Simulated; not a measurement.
# O2Zr6, a composed functional: a self-consistent calculation at fixed positions

Program: an electronic-structure code (development build), plane waves with its own PAW datasets. The cell is disordered. It was generated, and needn't be a real material.

## Input

Lengths are in Å, energies in eV and positions fractional. Keys for the starting density, mixing and convergence are left out.

```yaml
crystal:
  lattice:
    - [5.329688, -0.243535, 1.890756]
    - [-0.653163, 4.075559, 1.535208]
    - [-0.180747, -1.197482, 6.061611]
  atoms:
    - { symbol: O, position: [0.511572, 0.003237, 0.95339] }
    - { symbol: O, position: [0.616653, 0.684307, 0.055996] }
    - { symbol: Zr, position: [0.341273, 0.570026, 0.400977] }
    - { symbol: Zr, position: [0.292489, 0.001131, 0.69316] }
    - { symbol: Zr, position: [0.31872, 0.443421, 0.963717] }
    - { symbol: Zr, position: [0.775886, 0.300357, 0.424911] }
    - { symbol: Zr, position: [0.826588, 0.741629, 0.690057] }
    - { symbol: Zr, position: [0.031588, 0.877155, 0.180765] }
kpoints:
  mp_grid: { grid: [4, 4, 3], shift: [0.5, 0.5, 0.0] }
magnetization:
  spin_polarized: false
scf:
  occupations: { method: cold, width: 0.2682 }
  lower_state_search: "off"
hamiltonian:
  pseudopotentials: { kind: paw }
  xc:
    exchange: { pbe: { weight: 1.0, kappa: 1.066, mu: 0.1449 } }
    correlation: pbe
basis:
  ecutwfc: 420
```

## Result

- Free energy: -25940.6519 eV per cell, -3242.5815 eV per atom (its zero depends on the PAW datasets)
- Energy extrapolated to zero smearing: -25940.6486 eV per cell
- Valence electrons: 84
- k-points at the start of the run: 24
- Spin: not polarised

Electrons near each atom are the smooth valence density's integral over a sphere (radii in Å: O 0.95, Zr 1.40). The spheres may overlap, only waves up to 11 Å⁻¹ are summed, and the values aren't ionic charges.

| Atom | Electrons |
|---|---|
| O 1 | 5.58 |
| O 2 | 5.66 |
| Zr 3 | 10.36 |
| Zr 4 | 10.56 |
| Zr 5 | 10.44 |
| Zr 6 | 10.39 |
| Zr 7 | 10.30 |
| Zr 8 | 10.44 |

Long-wave Fourier components of the smooth valence density, as its integral over the cell times exp(-iG·r), in electrons:

| h k l | d, Å | Re | Im |
|---|---|---|---|
| 0 0 1 | 5.766 | 0.37 | 1.15 |
| 1 0 0 | 5.344 | -5.75 | -5.79 |
| 1 0 1 | 4.764 | -5.00 | -11.7 |
| 0 1 0 | 4.310 | -1.00 | 11.3 |
| 0 1 1 | 3.831 | 1.98 | 12.1 |
| 1 -1 0 | 3.575 | 6.79 | -3.23 |
| 1 0 -1 | 3.408 | -7.69 | -0.55 |
| 1 1 1 | 3.284 | -5.54 | -13.5 |
| 1 1 0 | 3.171 | 3.42 | 2.92 |
| 0 1 -1 | 3.167 | 4.06 | -2.13 |
| 1 -1 1 | 3.114 | 15.2 | 4.08 |
| 1 0 2 | 2.971 | -10.3 | -7.78 |
| 1 -1 -1 | 2.967 | 1.82 | 2.23 |
| 0 0 2 | 2.883 | 5.05 | 0.20 |

This state isn't known to be the ground state.
